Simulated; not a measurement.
# Fe2Ti4O10, PBE: a self-consistent calculation at fixed positions

Program: an electronic-structure code (development build), plane waves with its own PAW datasets. The cell is strained, with displaced atoms. It was generated, and needn't be a real material.

## Input

Lengths are in Å, energies in eV and positions fractional. Keys for the starting density, mixing and convergence are left out.

```yaml
crystal:
  lattice:
    - [3.816912, 0.007124, -0.000988]
    - [1.899151, -5.000076, -0.010704]
    - [0.002656, -0.021005, -10.241872]
  atoms:
    - { symbol: Fe, position: [0.201895, 0.621375, 0.740759] }
    - { symbol: Fe, position: [0.831216, 0.38151, 0.261983] }
    - { symbol: Ti, position: [0.13183, 0.714249, 0.430529] }
    - { symbol: Ti, position: [0.872014, 0.277587, 0.922776] }
    - { symbol: Ti, position: [0.857339, 0.269184, 0.557266] }
    - { symbol: Ti, position: [0.13585, 0.72545, 0.082814] }
    - { symbol: O, position: [0.803774, 0.428409, 0.756759] }
    - { symbol: O, position: [0.210934, 0.573755, 0.257594] }
    - { symbol: O, position: [0.040878, 0.895377, 0.887462] }
    - { symbol: O, position: [0.898518, 0.101629, 0.383848] }
    - { symbol: O, position: [0.968937, 0.095912, 0.111305] }
    - { symbol: O, position: [0.06118, 0.92716, 0.62073] }
    - { symbol: O, position: [0.324328, 0.35883, 0.938258] }
    - { symbol: O, position: [0.675389, 0.62162, 0.43835] }
    - { symbol: O, position: [0.687311, 0.637792, 0.072801] }
    - { symbol: O, position: [0.345262, 0.369191, 0.563018] }
kpoints:
  mp_grid: { grid: [5, 4, 2], shift: [0.5, 0.0, 0.0] }
magnetization:
  spin_polarized: false
scf:
  occupations: { method: fermi_dirac }
  lower_state_search: "off"
hamiltonian:
  pseudopotentials: { kind: paw }
  xc: pbe
basis:
  ecutwfc: 420
```

## Result

- Free energy: -24645.1795 eV per cell, -1540.3237 eV per atom (its zero depends on the PAW datasets)
- Energy extrapolated to zero smearing: -24644.9814 eV per cell
- Valence electrons: 140
- k-points at the start of the run: 22
- Spin: not polarised

Electrons near each atom are the smooth valence density's integral over a sphere (radii in Å: Fe 1.40, Ti 1.40, O 0.95). The spheres may overlap, only waves up to 11 Å⁻¹ are summed, and the values aren't ionic charges.

| Atom | Electrons |
|---|---|
| Fe 1 | 15.56 |
| Fe 2 | 15.73 |
| Ti 3 | 11.56 |
| Ti 4 | 11.69 |
| Ti 5 | 11.89 |
| Ti 6 | 11.63 |
| O 7 | 5.69 |
| O 8 | 5.74 |
| O 9 | 5.62 |
| O 10 | 5.70 |
| O 11 | 5.65 |
| O 12 | 5.68 |
| O 13 | 5.69 |
| O 14 | 5.74 |
| O 15 | 5.69 |
| O 16 | 5.74 |

Long-wave Fourier components of the smooth valence density, as its integral over the cell times exp(-iG·r), in electrons:

| h k l | d, Å | Re | Im |
|---|---|---|---|
| 0 0 1 | 10.242 | -2.87 | -1.27 |
| 0 0 2 | 5.121 | 3.00 | 1.55 |
| 0 1 0 | 5.004 | -32.6 | -0.81 |
| 0 1 1 | 4.503 | 2.62 | 2.31 |
| 0 1 -1 | 4.489 | 1.86 | -0.16 |
| 0 1 2 | 3.586 | 20.6 | -4.81 |
| 0 1 -2 | 3.571 | 11.9 | -0.07 |
| 1 0 0 | 3.571 | 42.8 | 0.25 |
| 1 1 0 | 3.562 | 42.1 | 0.01 |
| 0 0 3 | 3.414 | 0.23 | -1.40 |
| 1 0 -1 | 3.373 | -12.9 | 0.49 |
| 1 0 1 | 3.371 | 15.1 | -3.86 |
| 1 1 1 | 3.366 | -15.4 | 0.93 |
| 1 1 -1 | 3.362 | 9.11 | -3.51 |

This state isn't known to be the ground state.
